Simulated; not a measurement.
# Eu5HoAg4, a composed functional: a self-consistent calculation at fixed positions

Program: an electronic-structure code (development build), plane waves with its own PAW datasets. The cell is a crystal's, with a point defect. It was generated, and needn't be a real material.

## Input

Lengths are in Å, energies in eV and positions fractional. Keys for the starting density, mixing and convergence are left out.

```yaml
crystal:
  lattice:
    - [8.458911, -0.002945, -0.004176]
    - [-0.002945, 8.481847, 0.002925]
    - [-0.002229, 0.001561, 4.524301]
  atoms:
    - { symbol: Eu, position: [0.175238, 0.671394, 0.496494] }
    - { symbol: Eu, position: [0.323127, 0.165183, 0.531284] }
    - { symbol: Ho, position: [0.84054, 0.334378, 0.50801] }
    - { symbol: Eu, position: [0.686251, 0.825934, 0.514339] }
    - { symbol: Ag, position: [0.400203, 0.891549, 0.983236] }
    - { symbol: Ag, position: [0.128049, 0.382073, 0.044731] }
    - { symbol: Ag, position: [0.613161, 0.111475, 0.00353] }
    - { symbol: Ag, position: [0.877456, 0.63458, 0.018205] }
    - { symbol: Eu, position: [0.017211, 0.999062, 0.041563] }
    - { symbol: Eu, position: [0.52277, 0.499086, 0.020176] }
kpoints:
  mp_grid: { grid: [2, 2, 4], shift: [0.5, 0.5, 0.0] }
magnetization:
  spin_polarized: false
scf:
  occupations: { method: fermi_dirac }
  lower_state_search: "off"
hamiltonian:
  pseudopotentials: { kind: paw }
  xc:
    exchange: { pbe: { weight: 1.0, kappa: 1.258, mu: 0.1528 } }
    correlation: pbesol
basis:
  ecutwfc: 420
```

## Result

- Free energy: -84935.3379 eV per cell, -8493.5338 eV per atom (its zero depends on the PAW datasets)
- Energy extrapolated to zero smearing: -84932.6954 eV per cell
- Valence electrons: 182
- k-points at the start of the run: 8
- Spin: not polarised

Electrons near each atom are the smooth valence density's integral over a sphere (radii in Å: Eu 1.40, Ho 1.40, Ag 1.40). The spheres may overlap, only waves up to 11 Å⁻¹ are summed, and the values aren't ionic charges.

| Atom | Electrons |
|---|---|
| Eu 1 | 14.65 |
| Eu 2 | 14.67 |
| Ho 3 | 18.82 |
| Eu 4 | 14.66 |
| Ag 5 | 18.08 |
| Ag 6 | 18.02 |
| Ag 7 | 18.06 |
| Ag 8 | 18.04 |
| Eu 9 | 14.69 |
| Eu 10 | 14.68 |

Long-wave Fourier components of the smooth valence density, as its integral over the cell times exp(-iG·r), in electrons:

| h k l | d, Å | Re | Im |
|---|---|---|---|
| 0 1 0 | 8.482 | 0.29 | -1.72 |
| 1 0 0 | 8.459 | 1.90 | 4.30 |
| 1 -1 0 | 5.992 | -21.0 | -2.57 |
| 1 1 0 | 5.987 | -24.8 | -5.27 |
| 0 0 1 | 4.524 | 32.4 | -5.55 |
| 0 2 0 | 4.241 | 1.97 | 3.51 |
| 2 0 0 | 4.229 | 0.52 | -0.85 |
| 0 1 1 | 3.993 | 3.78 | 8.96 |
| 1 0 -1 | 3.991 | -6.57 | 6.01 |
| 0 1 -1 | 3.991 | 5.31 | -1.05 |
| 1 0 1 | 3.988 | -7.77 | -9.65 |
| 1 -2 0 | 3.792 | -7.27 | -6.63 |
| 1 2 0 | 3.790 | -5.77 | -1.02 |
| 2 -1 0 | 3.786 | 8.12 | -1.03 |

This state isn't known to be the ground state.
